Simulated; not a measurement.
# Mg2Tl2O6B2, a composed functional: a self-consistent calculation at fixed positions

Program: an electronic-structure code (development build), plane waves with its own PAW datasets. The cell is a known structure type with other elements put in, at an estimated volume. It was generated, and needn't be a real material.

## Input

Lengths are in Å, energies in eV and positions fractional. Keys for the starting density, mixing and convergence are left out.

```yaml
crystal:
  lattice:
    - [5.186777, 0.0, 0.0]
    - [2.593389, -4.552763, 0.0]
    - [0.96335, 0.0, -5.638086]
  atoms:
    - { symbol: Mg, position: [0.0, 0.0, 0.0] }
    - { symbol: Mg, position: [0.0, 0.0, 0.5] }
    - { symbol: Tl, position: [0.336, 0.328, 0.75] }
    - { symbol: Tl, position: [0.664, 0.672, 0.25] }
    - { symbol: O, position: [0.81533, 0.82252, 0.79396] }
    - { symbol: O, position: [0.36215, 0.82252, 0.70604] }
    - { symbol: O, position: [0.18467, 0.17748, 0.20604] }
    - { symbol: O, position: [0.63785, 0.17748, 0.29396] }
    - { symbol: O, position: [0.8206, 0.3588, 0.75] }
    - { symbol: O, position: [0.1794, 0.6412, 0.25] }
    - { symbol: B, position: [0.6698, 0.6604, 0.75] }
    - { symbol: B, position: [0.3302, 0.3396, 0.25] }
kpoints:
  mp_grid: { grid: [4, 4, 3], shift: [0.0, 0.0, 0.0] }
magnetization:
  spin_polarized: false
scf:
  occupations: { method: gaussian, width: 0.0306 }
  lower_state_search: "off"
hamiltonian:
  pseudopotentials: { kind: paw }
  xc: { exchange: r2scan, correlation: pbe }
basis:
  ecutwfc: 500
```

## Result

- Free energy: -30500.7251 eV per cell, -2541.7271 eV per atom (its zero depends on the PAW datasets)
- Energy extrapolated to zero smearing: -30500.7251 eV per cell
- Valence electrons: 88
- k-points at the start of the run: 17
- Spin: not polarised

Electrons near each atom are the smooth valence density's integral over a sphere (radii in Å: Mg 1.40, Tl 1.40, O 0.95, B 1.15). The spheres may overlap, only waves up to 11 Å⁻¹ are summed, and the values aren't ionic charges.

| Atom | Electrons |
|---|---|
| Mg 1 | 9.27 |
| Mg 2 | 9.27 |
| Tl 3 | 11.35 |
| Tl 4 | 11.35 |
| O 5 | 5.89 |
| O 6 | 5.89 |
| O 7 | 5.89 |
| O 8 | 5.89 |
| O 9 | 5.94 |
| O 10 | 5.94 |
| B 11 | 4.83 |
| B 12 | 4.83 |

Long-wave Fourier components of the smooth valence density, as its integral over the cell times exp(-iG·r), in electrons:

| h k l | d, Å | Re | Im |
|---|---|---|---|
| 0 1 0 | 4.553 | 8.01 | 0.00 |
| 1 0 0 | 4.458 | 6.67 | 0.00 |
| 1 1 0 | 4.458 | 6.67 | 0.00 |
| 1 0 1 | 3.777 | 4.22 | 0.00 |
| 1 1 1 | 3.777 | -4.22 | 0.00 |
| 0 1 1 | 3.542 | 2.48 | 0.00 |
| 0 1 -1 | 3.542 | -2.48 | 0.00 |
| 1 0 -1 | 3.271 | 2.03 | 0.00 |
| 1 1 -1 | 3.271 | -2.03 | 0.00 |
| 0 0 2 | 2.819 | -25.2 | 0.00 |
| 1 2 0 | 2.610 | 18.9 | 0.00 |
| 1 -1 0 | 2.610 | 18.9 | 0.00 |
| 1 0 2 | 2.558 | 11.0 | 0.00 |
| 1 1 2 | 2.558 | 11.0 | 0.00 |

This state isn't known to be the ground state.
